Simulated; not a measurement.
# Rb2BiYAs6, r2SCAN: a self-consistent calculation at fixed positions

Program: an electronic-structure code (development build), plane waves with its own PAW datasets. The cell is a known structure type with other elements put in, at an estimated volume. It was generated, and needn't be a real material.

## Input

Lengths are in Å, energies in eV and positions fractional. Keys for the starting density, mixing and convergence are left out.

```yaml
crystal:
  lattice:
    - [0.0, 4.97899, 4.97899]
    - [4.97899, 0.0, 4.97899]
    - [4.97899, 4.97899, 0.0]
  atoms:
    - { symbol: Rb, position: [0.25, 0.25, 0.25] }
    - { symbol: Rb, position: [0.75, 0.75, 0.75] }
    - { symbol: Bi, position: [0.0, 0.0, 0.0] }
    - { symbol: "Y", position: [0.5, 0.5, 0.5] }
    - { symbol: As, position: [0.754, 0.246, 0.246] }
    - { symbol: As, position: [0.246, 0.754, 0.246] }
    - { symbol: As, position: [0.246, 0.754, 0.754] }
    - { symbol: As, position: [0.754, 0.246, 0.754] }
    - { symbol: As, position: [0.246, 0.246, 0.754] }
    - { symbol: As, position: [0.754, 0.754, 0.246] }
kpoints:
  mp_grid: { grid: [3, 3, 3], shift: [0.0, 0.0, 0.0] }
magnetization:
  spin_polarized: false
scf:
  occupations: { method: fermi_dirac }
  lower_state_search: "off"
hamiltonian:
  pseudopotentials: { kind: paw }
  xc: r2scan
basis:
  ecutwfc: 500
```

## Result

- Free energy: -52008.3619 eV per cell, -5200.8362 eV per atom (its zero depends on the PAW datasets)
- Energy extrapolated to zero smearing: -52008.2507 eV per cell
- Valence electrons: 134
- k-points at the start of the run: 4
- Spin: not polarised

Electrons near each atom are the smooth valence density's integral over a sphere (radii in Å: Rb 1.40, Bi 1.40, Y 1.40, As 1.40). The spheres may overlap, only waves up to 11 Å⁻¹ are summed, and the values aren't ionic charges.

| Atom | Electrons |
|---|---|
| Rb 1 | 7.51 |
| Rb 2 | 7.51 |
| Bi 3 | 13.43 |
| Y 4 | 9.51 |
| As 5 | 14.15 |
| As 6 | 14.15 |
| As 7 | 14.15 |
| As 8 | 14.15 |
| As 9 | 14.15 |
| As 10 | 14.15 |

Long-wave Fourier components of the smooth valence density, as its integral over the cell times exp(-iG·r), in electrons:

| h k l | d, Å | Re | Im |
|---|---|---|---|
| 0 0 1 | 5.749 | 5.42 | 0.00 |
| 0 1 0 | 5.749 | 5.42 | 0.00 |
| 1 0 0 | 5.749 | 5.42 | 0.00 |
| 1 1 1 | 5.749 | 5.42 | 0.00 |
| 0 1 1 | 4.979 | 32.0 | 0.00 |
| 1 0 1 | 4.979 | 32.0 | 0.00 |
| 1 1 0 | 4.979 | 32.0 | 0.00 |
| 0 1 -1 | 3.521 | 3.24 | 0.00 |
| 1 0 -1 | 3.521 | 3.24 | 0.00 |
| 1 1 2 | 3.521 | 3.24 | 0.00 |
| 1 2 1 | 3.521 | 3.24 | 0.00 |
| 1 -1 0 | 3.521 | 3.24 | 0.00 |
| 2 1 1 | 3.521 | 3.24 | 0.00 |
| 0 1 2 | 3.002 | 2.13 | 0.00 |

This state isn't known to be the ground state.
